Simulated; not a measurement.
# Al2W2O8, PBE: a self-consistent calculation at fixed positions

Program: an electronic-structure code (development build), plane waves with its own PAW datasets. The cell is a slab in vacuum. It was generated, and needn't be a real material.

## Input

Lengths are in Å, energies in eV and positions fractional. Keys for the starting density, mixing and convergence are left out.

```yaml
crystal:
  lattice:
    - [5.267901, 0.0, 0.0]
    - [2.347539, 4.820284, 0.0]
    - [0.0, 0.0, 18.76613825]
  atoms:
    - { symbol: Al, position: [0.259221, 0.276869, 0.47867475] }
    - { symbol: Al, position: [0.750875, 0.758712, 0.47250541] }
    - { symbol: W, position: [0.767029, 0.274288, 0.59317152] }
    - { symbol: W, position: [0.220602, 0.816904, 0.59933291] }
    - { symbol: O, position: [0.388008, 0.933984, 0.52618194] }
    - { symbol: O, position: [0.103447, 0.606444, 0.42568636] }
    - { symbol: O, position: [0.609781, 0.091035, 0.42804422] }
    - { symbol: O, position: [0.927552, 0.403744, 0.52356674] }
    - { symbol: O, position: [0.11124, 0.123658, 0.40937284] }
    - { symbol: O, position: [0.891526, 0.902866, 0.54610092] }
    - { symbol: O, position: [0.417197, 0.434842, 0.55333716] }
    - { symbol: O, position: [0.599746, 0.597406, 0.40066709] }
kpoints:
  mp_grid: { grid: [4, 4, 1], shift: [0.0, 0.5, 0.0] }
magnetization:
  spin_polarized: false
scf:
  occupations: { method: fermi_dirac }
hamiltonian:
  pseudopotentials: { kind: paw }
  xc: pbe
basis:
  ecutwfc: 420
```

## Result

- Free energy: -26371.3464 eV per cell, -2197.6122 eV per atom (its zero depends on the PAW datasets)
- Energy extrapolated to zero smearing: -26371.1687 eV per cell
- Valence electrons: 82
- k-points at the start of the run: 8
- Spin: not polarised

Electrons near each atom are the smooth valence density's integral over a sphere (radii in Å: Al 1.40, W 1.40, O 0.95). The spheres may overlap, only waves up to 11 Å⁻¹ are summed, and the values aren't ionic charges.

| Atom | Electrons |
|---|---|
| Al 1 | 4.09 |
| Al 2 | 3.79 |
| W 3 | 13.09 |
| W 4 | 12.89 |
| O 5 | 5.79 |
| O 6 | 5.52 |
| O 7 | 5.54 |
| O 8 | 5.86 |
| O 9 | 5.26 |
| O 10 | 5.83 |
| O 11 | 5.85 |
| O 12 | 5.23 |

Long-wave Fourier components of the smooth valence density, as its integral over the cell times exp(-iG·r), in electrons:

| h k l | d, Å | Re | Im |
|---|---|---|---|
| 0 0 1 | 18.766 | -71.7 | 7.96 |
| 0 0 2 | 9.383 | 45.5 | -12.6 |
| 0 0 3 | 6.255 | -14.1 | 12.9 |
| 0 1 0 | 4.820 | 2.34 | -1.08 |
| 1 0 0 | 4.736 | 3.19 | -0.42 |
| 0 0 4 | 4.691 | -11.6 | -10.9 |
| 0 1 1 | 4.669 | -1.87 | 3.03 |
| 0 1 -1 | 4.669 | -2.21 | -0.70 |
| 1 0 1 | 4.592 | -2.38 | 1.96 |
| 1 0 -1 | 4.592 | -3.19 | -1.43 |
| 1 1 0 | 4.505 | 16.1 | -4.66 |
| 1 1 1 | 4.381 | -11.8 | 15.4 |
| 1 1 -1 | 4.381 | -12.7 | -8.79 |
| 0 1 2 | 4.288 | 0.96 | -3.97 |

This state isn't known to be the ground state.
